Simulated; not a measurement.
# WCl6, PBEsol: a self-consistent calculation at fixed positions

Program: an electronic-structure code (development build), plane waves with its own PAW datasets. The cell is strained, with displaced atoms. It was generated, and needn't be a real material.

## Input

Lengths are in Å, energies in eV and positions fractional. Keys for the starting density, mixing and convergence are left out.

```yaml
crystal:
  lattice:
    - [2.998067, 5.278873, 0.009487]
    - [-2.961933, 5.258011, -0.012207]
    - [-2.954165, 1.744279, 5.445692]
  atoms:
    - { symbol: W, position: [0.023235, 0.972139, 0.012332] }
    - { symbol: Cl, position: [0.388603, 0.824324, 0.254213] }
    - { symbol: Cl, position: [0.806571, 0.134789, 0.232878] }
    - { symbol: Cl, position: [0.08717, 0.520281, 0.263104] }
    - { symbol: Cl, position: [0.650418, 0.141378, 0.765581] }
    - { symbol: Cl, position: [0.215083, 0.882412, 0.762802] }
    - { symbol: Cl, position: [0.921373, 0.443024, 0.764427] }
kpoints:
  mp_grid: { grid: [4, 4, 4], shift: [0.0, 0.0, 0.5] }
magnetization:
  spin_polarized: false
scf:
  occupations: { method: fermi_dirac }
  lower_state_search: "off"
hamiltonian:
  pseudopotentials: { kind: paw }
  xc: pbesol
total_charge: 1
basis:
  ecutwfc: 420
```

## Result

- Free energy: -16629.1436 eV per cell, -2375.5919 eV per atom (its zero depends on the PAW datasets)
- Energy extrapolated to zero smearing: -16629.0238 eV per cell
- Valence electrons: 55
- k-points at the start of the run: 32
- Spin: not polarised

Electrons near each atom are the smooth valence density's integral over a sphere (radii in Å: W 1.40, Cl 1.28). The spheres may overlap, only waves up to 11 Å⁻¹ are summed, and the values aren't ionic charges.

| Atom | Electrons |
|---|---|
| W 1 | 13.18 |
| Cl 2 | 6.19 |
| Cl 3 | 6.25 |
| Cl 4 | 6.15 |
| Cl 5 | 6.20 |
| Cl 6 | 6.32 |
| Cl 7 | 6.16 |

Long-wave Fourier components of the smooth valence density, as its integral over the cell times exp(-iG·r), in electrons:

| h k l | d, Å | Re | Im |
|---|---|---|---|
| 0 0 1 | 5.457 | 12.6 | -0.89 |
| 1 1 0 | 5.016 | 14.9 | -1.55 |
| 1 0 0 | 4.967 | 15.5 | -1.07 |
| 0 1 1 | 4.923 | 15.3 | 1.77 |
| 1 1 1 | 4.429 | 12.7 | -0.35 |
| 0 1 0 | 4.385 | 12.4 | 0.79 |
| 1 0 -1 | 4.379 | 12.7 | -0.06 |
| 1 1 -1 | 3.233 | 6.99 | 0.63 |
| 1 0 1 | 3.226 | 5.56 | -0.63 |
| 0 1 2 | 3.199 | 5.12 | -0.01 |
| 2 1 0 | 3.035 | -2.10 | 0.13 |
| 1 2 1 | 3.017 | -1.93 | 0.39 |
| 1 -1 -1 | 2.980 | -2.51 | -1.21 |
| 1 1 2 | 2.780 | 4.20 | -0.45 |

This state isn't known to be the ground state.
